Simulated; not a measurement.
# HoS2Rb, PBE +U: a self-consistent calculation at fixed positions

Program: an electronic-structure code (development build), plane waves with its own PAW datasets. The cell is strained, with displaced atoms. It was generated, and needn't be a real material.

## Input

Lengths are in Å, energies in eV and positions fractional. Keys for the starting density, mixing and convergence are left out.

```yaml
crystal:
  lattice:
    - [2.009598, 3.448598, 0.000401]
    - [-1.991265, 3.438014, 0.006197]
    - [-0.017044, -2.288351, 7.532195]
  atoms:
    - { symbol: Ho, position: [0.50602, 0.530109, 0.497387] }
    - { symbol: S, position: [0.195806, 0.336103, 0.675362] }
    - { symbol: S, position: [0.775066, 0.727145, 0.326794] }
    - { symbol: Rb, position: [0.947122, 0.979913, 0.021013] }
kpoints:
  mp_grid: { grid: [5, 5, 3], shift: [0.5, 0.0, 0.5] }
magnetization:
  spin_polarized: true
scf:
  occupations: { method: methfessel_paxton, width: 0.0428 }
hamiltonian:
  pseudopotentials: { kind: paw }
  xc: pbe
  hubbard:
    projectors: all-electron-ortho-atomic
    sites: [{ species: Ho, l: f, u_eff: 5.05 }]
basis:
  ecutwfc: 420
```

## Result

- Free energy: -16396.5004 eV per cell, -4099.1251 eV per atom (its zero depends on the PAW datasets)
- Energy extrapolated to zero smearing: -16396.5004 eV per cell
- Valence electrons: 42
- k-points at the start of the run: 38
- Spin: collinear
- Total spin moment of the cell: about 4.0 μB

Electrons near each atom are the smooth valence density's integral over a sphere (radii in Å: Ho 1.40, S 1.32, Rb 1.40). The spheres may overlap, only waves up to 11 Å⁻¹ are summed, and the values aren't ionic charges. The spin moments are the program's own, from other spheres that don't overlap.

| Atom | Electrons | Spin moment, μB |
|---|---|---|
| Ho 1 | 18.97 | 3.92 |
| S 2 | 5.47 | 0.00 |
| S 3 | 5.54 | 0.00 |
| Rb 4 | 7.49 | 0.00 |

Eigenvalues of the Hubbard occupation matrices (spin up; spin down):

- Ho 1 4f: 1.00 1.00 1.00 1.00 1.00 1.00 1.00; 0.00 0.01 0.01 0.05 1.00 1.00 1.00

Long-wave Fourier components of the smooth valence density, as its integral over the cell times exp(-iG·r), in electrons:

| h k l | d, Å | Re | Im |
|---|---|---|---|
| 0 0 1 | 7.534 | -16.5 | -1.27 |
| 0 0 2 | 3.767 | 16.0 | -0.82 |
| 1 0 0 | 3.426 | -8.29 | 2.32 |
| 0 1 0 | 3.414 | -11.7 | 3.80 |
| 1 1 -1 | 3.403 | -6.45 | 5.84 |
| 1 0 -1 | 3.316 | 12.3 | 0.71 |
| 0 1 -1 | 3.298 | 14.2 | -0.89 |
| 1 1 0 | 3.296 | 11.8 | -0.48 |
| 1 0 1 | 2.953 | 21.2 | 0.89 |
| 0 1 1 | 2.950 | 22.4 | -3.37 |
| 1 1 -2 | 2.938 | 18.4 | -0.93 |
| 1 0 -2 | 2.753 | -6.59 | 3.29 |
| 1 1 1 | 2.742 | -7.15 | 3.66 |
| 0 1 -2 | 2.739 | -4.62 | 3.36 |

This state isn't known to be the ground state. An open f shell has many self-consistent states, and a run often ends in a higher one.
